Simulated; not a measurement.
# Ir4Ga4, r2SCAN +U: a self-consistent calculation at fixed positions

Program: an electronic-structure code (development build), plane waves with its own PAW datasets. The cell is a known structure type with other elements put in, at an estimated volume. It was generated, and needn't be a real material.

## Input

Lengths are in Å, energies in eV and positions fractional. Keys for the starting density, mixing and convergence are left out.

```yaml
crystal:
  lattice:
    - [5.025965, 0.0, 0.0]
    - [0.514789, 5.356124, 0.0]
    - [1.071818, 2.003374, 5.11524]
  atoms:
    - { symbol: Ir, position: [0.236, 0.1484, 0.0772] }
    - { symbol: Ir, position: [0.764, 0.8516, 0.9228] }
    - { symbol: Ir, position: [0.6738, 0.3014, 0.3494] }
    - { symbol: Ir, position: [0.3262, 0.6986, 0.6506] }
    - { symbol: Ga, position: [0.1354, 0.244, 0.5683] }
    - { symbol: Ga, position: [0.8646, 0.756, 0.4317] }
    - { symbol: Ga, position: [0.2098, 0.6086, 0.1951] }
    - { symbol: Ga, position: [0.7902, 0.3914, 0.8049] }
kpoints:
  mp_grid: { grid: [4, 4, 4], shift: [0.0, 0.0, 0.0] }
magnetization:
  spin_polarized: false
scf:
  occupations: { method: methfessel_paxton, width: 0.0533 }
  lower_state_search: "off"
hamiltonian:
  pseudopotentials: { kind: paw }
  xc: r2scan
  hubbard:
    projectors: all-electron-ortho-atomic
    sites: [{ species: Ir, l: d, u_eff: 1.18 }]
basis:
  ecutwfc: 500
```

## Result

- Free energy: -62948.2880 eV per cell, -7868.5360 eV per atom (its zero depends on the PAW datasets)
- Energy extrapolated to zero smearing: -62948.2877 eV per cell
- Valence electrons: 120
- k-points at the start of the run: 36
- Spin: not polarised

Electrons near each atom are the smooth valence density's integral over a sphere (radii in Å: Ir 1.40, Ga 1.40). The spheres may overlap, only waves up to 11 Å⁻¹ are summed, and the values aren't ionic charges.

| Atom | Electrons |
|---|---|
| Ir 1 | 15.66 |
| Ir 2 | 15.66 |
| Ir 3 | 15.65 |
| Ir 4 | 15.65 |
| Ga 5 | 12.29 |
| Ga 6 | 12.29 |
| Ga 7 | 12.26 |
| Ga 8 | 12.26 |

Eigenvalues of the Hubbard occupation matrices (for one spin):

- Ir 1 5d: 0.71 0.77 0.83 0.86 0.89
- Ir 2 5d: 0.71 0.77 0.83 0.86 0.89
- Ir 3 5d: 0.74 0.77 0.83 0.85 0.88
- Ir 4 5d: 0.74 0.77 0.83 0.85 0.88

Long-wave Fourier components of the smooth valence density, as its integral over the cell times exp(-iG·r), in electrons:

| h k l | d, Å | Re | Im |
|---|---|---|---|
| 0 0 1 | 5.115 | -4.35 | 0.00 |
| 0 1 0 | 4.987 | -8.65 | 0.00 |
| 1 0 0 | 4.931 | 9.81 | 0.00 |
| 0 1 1 | 4.480 | 3.91 | 0.00 |
| 1 0 1 | 3.893 | -7.96 | 0.00 |
| 1 1 1 | 3.641 | 5.24 | 0.00 |
| 1 1 0 | 3.554 | -0.58 | 0.00 |
| 1 -1 0 | 3.461 | 2.97 | 0.00 |
| 1 0 -1 | 3.284 | 3.55 | 0.00 |
| 1 -1 -1 | 3.065 | 17.2 | 0.00 |
| 0 1 -1 | 3.057 | 13.9 | 0.00 |
| 0 1 2 | 2.713 | 16.6 | 0.00 |
| 1 -1 1 | 2.703 | -5.63 | 0.00 |
| 0 2 1 | 2.655 | 5.87 | 0.00 |

This state isn't known to be the ground state.
